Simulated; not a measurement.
# Cu2Cr4Nd8, PBEsol: a self-consistent calculation at fixed positions

Program: an electronic-structure code (development build), plane waves with its own PAW datasets. The cell is a known structure type with other elements put in, at an estimated volume. It was generated, and needn't be a real material.

## Input

Lengths are in Å, energies in eV and positions fractional. Keys for the starting density, mixing and convergence are left out.

```yaml
crystal:
  lattice:
    - [0.0, 5.46595349, 5.46595349]
    - [5.46595349, 0.0, 5.46595349]
    - [5.46595349, 5.46595349, 0.0]
  atoms:
    - { symbol: Cu, position: [0.125, 0.125, 0.125] }
    - { symbol: Cu, position: [0.875, 0.875, 0.875] }
    - { symbol: Cr, position: [0.5, 0.5, 0.5] }
    - { symbol: Cr, position: [0.0, 0.5, 0.5] }
    - { symbol: Cr, position: [0.5, 0.5, 0.0] }
    - { symbol: Cr, position: [0.5, 0.0, 0.5] }
    - { symbol: Nd, position: [0.2616, 0.2616, 0.2616] }
    - { symbol: Nd, position: [0.2848, 0.7384, 0.7384] }
    - { symbol: Nd, position: [0.2616, 0.2616, 0.7152] }
    - { symbol: Nd, position: [0.7384, 0.2848, 0.7384] }
    - { symbol: Nd, position: [0.7152, 0.2616, 0.2616] }
    - { symbol: Nd, position: [0.7384, 0.7384, 0.7384] }
    - { symbol: Nd, position: [0.2616, 0.7152, 0.2616] }
    - { symbol: Nd, position: [0.7384, 0.7384, 0.2848] }
kpoints:
  mp_grid: { grid: [3, 3, 3], shift: [0.0, 0.0, 0.0] }
magnetization:
  spin_polarized: false
scf:
  occupations: { method: fermi_dirac, width: 0.0559 }
  lower_state_search: "off"
hamiltonian:
  pseudopotentials: { kind: paw }
  xc: pbesol
basis:
  ecutwfc: 420
```

## Result

- Free energy: -84437.5328 eV per cell, -6031.2523 eV per atom (its zero depends on the PAW datasets)
- Energy extrapolated to zero smearing: -84436.8567 eV per cell
- Valence electrons: 206
- k-points at the start of the run: 4
- Spin: not polarised

Electrons near each atom are the smooth valence density's integral over a sphere (radii in Å: Cu 1.40, Cr 1.40, Nd 1.40). The spheres may overlap, only waves up to 11 Å⁻¹ are summed, and the values aren't ionic charges.

| Atom | Electrons |
|---|---|
| Cu 1 | 18.75 |
| Cu 2 | 18.75 |
| Cr 3 | 13.90 |
| Cr 4 | 13.90 |
| Cr 5 | 13.90 |
| Cr 6 | 13.90 |
| Nd 7 | 11.86 |
| Nd 8 | 11.86 |
| Nd 9 | 11.86 |
| Nd 10 | 11.86 |
| Nd 11 | 11.86 |
| Nd 12 | 11.86 |
| Nd 13 | 11.86 |
| Nd 14 | 11.86 |

Long-wave Fourier components of the smooth valence density, as its integral over the cell times exp(-iG·r), in electrons:

| h k l | d, Å | Re | Im |
|---|---|---|---|
| 0 0 1 | 6.311 | -10.4 | 0.00 |
| 0 1 0 | 6.311 | -10.4 | 0.00 |
| 1 0 0 | 6.311 | -10.4 | 0.00 |
| 1 1 1 | 6.311 | 10.4 | 0.00 |
| 0 1 -1 | 3.865 | 33.7 | 0.00 |
| 1 0 -1 | 3.865 | 33.7 | 0.00 |
| 1 1 2 | 3.865 | -33.7 | 0.00 |
| 1 -1 0 | 3.865 | 33.7 | 0.00 |
| 1 2 1 | 3.865 | -33.7 | 0.00 |
| 2 1 1 | 3.865 | -33.7 | 0.00 |
| 0 1 2 | 3.296 | -39.3 | 0.00 |
| 0 2 1 | 3.296 | -39.3 | 0.00 |
| 1 0 2 | 3.296 | -39.3 | 0.00 |
| 1 1 -1 | 3.296 | 39.3 | 0.00 |

This state isn't known to be the ground state.
